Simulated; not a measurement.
# As2EuMn2, PBE: a self-consistent calculation at fixed positions

Program: an electronic-structure code (development build), plane waves with its own PAW datasets. The cell matches entry 1525184 of the Crystallography Open Database, at 1.005 times its volume per atom.

## Input

Lengths are in Å, energies in eV and positions fractional. Keys for the starting density, mixing and convergence are left out.

```yaml
crystal:
  lattice:
    - [2.146954, 3.718632, 0.0]
    - [-2.146954, 3.718632, 0.0]
    - [0.0, 0.0, 7.236642]
  atoms:
    - { symbol: As, position: [0.3333, 0.3334, 0.26] }
    - { symbol: As, position: [0.6667, 0.6666, 0.74] }
    - { symbol: Eu, position: [0.0, 0.0, 0.0] }
    - { symbol: Mn, position: [0.3333, 0.3334, 0.62] }
    - { symbol: Mn, position: [0.6667, 0.6666, 0.38] }
kpoints:
  mp_grid: { grid: [5, 5, 3], shift: [0.0, 0.0, 0.5] }
magnetization:
  spin_polarized: false
scf:
  occupations: { method: fermi_dirac }
  lower_state_search: "off"
hamiltonian:
  pseudopotentials: { kind: paw }
  xc: pbe
basis:
  ecutwfc: 420
```

## Result

- Free energy: -26270.0481 eV per cell, -5254.0096 eV per atom (its zero depends on the PAW datasets)
- Energy extrapolated to zero smearing: -26269.4606 eV per cell
- Valence electrons: 77
- k-points at the start of the run: 24
- Spin: not polarised

Electrons near each atom are the smooth valence density's integral over a sphere (radii in Å: As 1.40, Eu 1.40, Mn 1.40). The spheres may overlap, only waves up to 11 Å⁻¹ are summed, and the values aren't ionic charges.

| Atom | Electrons |
|---|---|
| As 1 | 14.09 |
| As 2 | 14.09 |
| Eu 3 | 14.68 |
| Mn 4 | 14.16 |
| Mn 5 | 14.16 |

Long-wave Fourier components of the smooth valence density, as its integral over the cell times exp(-iG·r), in electrons:

| h k l | d, Å | Re | Im |
|---|---|---|---|
| 0 0 1 | 7.237 | -7.07 | 0.00 |
| 0 1 0 | 3.719 | -11.7 | 0.00 |
| 1 1 0 | 3.719 | -11.7 | 0.00 |
| 1 0 0 | 3.719 | -11.7 | 0.00 |
| 0 0 2 | 3.618 | -9.71 | 0.00 |
| 0 1 1 | 3.308 | 13.6 | 0.00 |
| 0 1 -1 | 3.308 | 24.5 | 0.00 |
| 1 0 1 | 3.308 | 13.6 | 0.00 |
| 1 0 -1 | 3.308 | 24.4 | 0.00 |
| 1 1 1 | 3.308 | 24.4 | 0.00 |
| 1 1 -1 | 3.308 | 13.6 | 0.00 |
| 0 1 2 | 2.593 | 2.52 | 0.00 |
| 0 1 -2 | 2.593 | 31.0 | 0.00 |
| 1 0 2 | 2.593 | 2.51 | 0.00 |

This state isn't known to be the ground state.
